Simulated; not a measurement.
# Fe2Pr2O4, r2SCAN: a self-consistent calculation at fixed positions

Program: an electronic-structure code (development build), plane waves with its own PAW datasets. The cell is a known structure type with other elements put in, at an estimated volume. It was generated, and needn't be a real material.

## Input

Lengths are in Å, energies in eV and positions fractional. Keys for the starting density, mixing and convergence are left out.

```yaml
crystal:
  lattice:
    - [3.44581227, 0.0, 0.0]
    - [-1.72290563, 2.98416196, 0.0]
    - [0.0, 0.0, 12.20791]
  atoms:
    - { symbol: Fe, position: [0.3333, 0.6667, 0.25] }
    - { symbol: Fe, position: [0.6666, 0.3333, 0.75] }
    - { symbol: Pr, position: [0.0, 0.0, 0.0] }
    - { symbol: Pr, position: [0.0, 0.0, 0.5] }
    - { symbol: O, position: [0.3333, 0.6667, 0.08955] }
    - { symbol: O, position: [0.6666, 0.3333, 0.58955] }
    - { symbol: O, position: [0.3333, 0.6667, 0.41045] }
    - { symbol: O, position: [0.6667, 0.3334, 0.91045] }
kpoints:
  mp_grid: { grid: [6, 6, 2], shift: [0.0, 0.0, 0.0] }
magnetization:
  spin_polarized: false
scf:
  occupations: { method: methfessel_paxton, width: 0.0464 }
  lower_state_search: standard
hamiltonian:
  pseudopotentials: { kind: paw }
  xc: r2scan
basis:
  ecutwfc: 500
```

## Result

- Free energy: -25144.2844 eV per cell, -3143.0356 eV per atom (its zero depends on the PAW datasets)
- Energy extrapolated to zero smearing: -25144.2847 eV per cell
- Valence electrons: 82
- k-points at the start of the run: 40
- Spin: not polarised

Electrons near each atom are the smooth valence density's integral over a sphere (radii in Å: Fe 1.40, Pr 1.40, O 0.95). The spheres may overlap, only waves up to 11 Å⁻¹ are summed, and the values aren't ionic charges.

| Atom | Electrons |
|---|---|
| Fe 1 | 15.41 |
| Fe 2 | 15.41 |
| Pr 3 | 10.67 |
| Pr 4 | 10.67 |
| O 5 | 5.77 |
| O 6 | 5.77 |
| O 7 | 5.77 |
| O 8 | 5.77 |

Long-wave Fourier components of the smooth valence density, as its integral over the cell times exp(-iG·r), in electrons:

| h k l | d, Å | Re | Im |
|---|---|---|---|
| 0 0 2 | 6.104 | 0.94 | 0.00 |
| 0 0 4 | 3.052 | 23.3 | 0.00 |
| 0 1 0 | 2.984 | -9.19 | 0.00 |
| 1 0 0 | 2.984 | -9.19 | 0.00 |
| 1 -1 0 | 2.984 | -9.20 | -0.01 |
| 0 1 1 | 2.899 | 27.4 | 0.00 |
| 0 1 -1 | 2.899 | -27.4 | 0.00 |
| 1 0 1 | 2.899 | -27.4 | -0.01 |
| 1 0 -1 | 2.899 | 27.4 | 0.01 |
| 1 -1 1 | 2.899 | 27.4 | 0.01 |
| 1 -1 -1 | 2.899 | -27.4 | -0.01 |
| 0 1 2 | 2.681 | 16.4 | 0.00 |
| 0 1 -2 | 2.681 | 16.4 | 0.00 |
| 1 0 2 | 2.681 | 16.4 | 0.00 |

This state isn't known to be the ground state.
